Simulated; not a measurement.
# F6MgFe, a composed functional +U: a self-consistent calculation at fixed positions

Program: an electronic-structure code (development build), plane waves with its own PAW datasets. The cell is a slab in vacuum. It was generated, and needn't be a real material.

## Input

Lengths are in Å, energies in eV and positions fractional. Keys for the starting density, mixing and convergence are left out.

```yaml
crystal:
  lattice:
    - [8.069601, 0.0, 0.0]
    - [-1.405493, 5.002734, 0.0]
    - [0.0, 0.0, 18.22268724]
  atoms:
    - { symbol: F, position: [0.122965, 0.602761, 0.53288292], spin: 0.0 }
    - { symbol: F, position: [0.421903, 0.598383, 0.53035531], spin: 0.0 }
    - { symbol: F, position: [0.757656, 0.558388, 0.53354849], spin: 0.0 }
    - { symbol: F, position: [0.499317, 0.090878, 0.50665181], spin: 0.0 }
    - { symbol: F, position: [0.192123, 0.057571, 0.51622825], spin: 0.0 }
    - { symbol: F, position: [0.865574, 0.111805, 0.49943349], spin: 0.0 }
    - { symbol: Mg, position: [0.584096, 0.466016, 0.46645151], spin: 0.0 }
    - { symbol: Fe, position: [0.30434, 0.810412, 0.51947018], spin: 4.0 }
kpoints:
  mp_grid: { grid: [3, 4, 1], shift: [0.5, 0.5, 0.0] }
magnetization:
  spin_polarized: true
scf:
  occupations: { method: fermi_dirac }
hamiltonian:
  pseudopotentials: { kind: paw }
  xc: { exchange: { pbe: 0.34, b88: 0.66 }, correlation: lyp }
  hubbard:
    projectors: all-electron-ortho-atomic
    sites: [{ species: Fe, l: d, u_eff: 3.05 }]
efield:
  axis: 3
  dipole_correction: true
basis:
  ecutwfc: 420
```

## Result

- Free energy: -11269.1487 eV per cell, -1408.6436 eV per atom (its zero depends on the PAW datasets)
- Energy extrapolated to zero smearing: -11269.1044 eV per cell
- Valence electrons: 68
- k-points at the start of the run: 6
- Spin: collinear
- Total spin moment of the cell: about 2.2 μB

Electrons near each atom are the smooth valence density's integral over a sphere (radii in Å: F 0.96, Mg 1.40, Fe 1.40). The spheres may overlap, only waves up to 11 Å⁻¹ are summed, and the values aren't ionic charges. The spin moments are the program's own, from other spheres that don't overlap.

| Atom | Electrons | Spin moment, μB |
|---|---|---|
| F 1 | 6.79 | 0.13 |
| F 2 | 6.82 | 0.06 |
| F 3 | 6.60 | -0.18 |
| F 4 | 6.72 | 0.02 |
| F 5 | 6.67 | 0.04 |
| F 6 | 6.36 | -0.69 |
| Mg 7 | 9.34 | 0.00 |
| Fe 8 | 18.20 | 2.27 |

Eigenvalues of the Hubbard occupation matrices (spin up; spin down):

- Fe 8 3d: 0.45 0.95 0.99 0.99 0.99; 0.12 0.14 0.20 0.34 0.84

Long-wave Fourier components of the smooth valence density, as its integral over the cell times exp(-iG·r), in electrons:

| h k l | d, Å | Re | Im |
|---|---|---|---|
| 0 0 1 | 18.223 | -66.6 | 5.34 |
| 0 0 2 | 9.111 | 62.7 | -10.2 |
| 1 0 0 | 7.769 | -13.0 | -11.7 |
| 1 0 1 | 7.146 | 16.0 | 12.3 |
| 1 0 -1 | 7.146 | 9.46 | 10.8 |
| 0 0 3 | 6.074 | -56.5 | 14.4 |
| 1 0 2 | 5.912 | -18.3 | -12.6 |
| 1 0 -2 | 5.912 | -5.59 | -9.67 |
| 0 1 0 | 5.003 | -2.89 | 10.7 |
| 1 -1 0 | 4.845 | -9.90 | -7.51 |
| 0 1 1 | 4.824 | -1.01 | -10.8 |
| 0 1 -1 | 4.824 | 5.94 | -10.1 |
| 1 0 3 | 4.785 | 19.8 | 12.4 |
| 1 0 -3 | 4.785 | 1.68 | 8.37 |

This state isn't known to be the ground state.
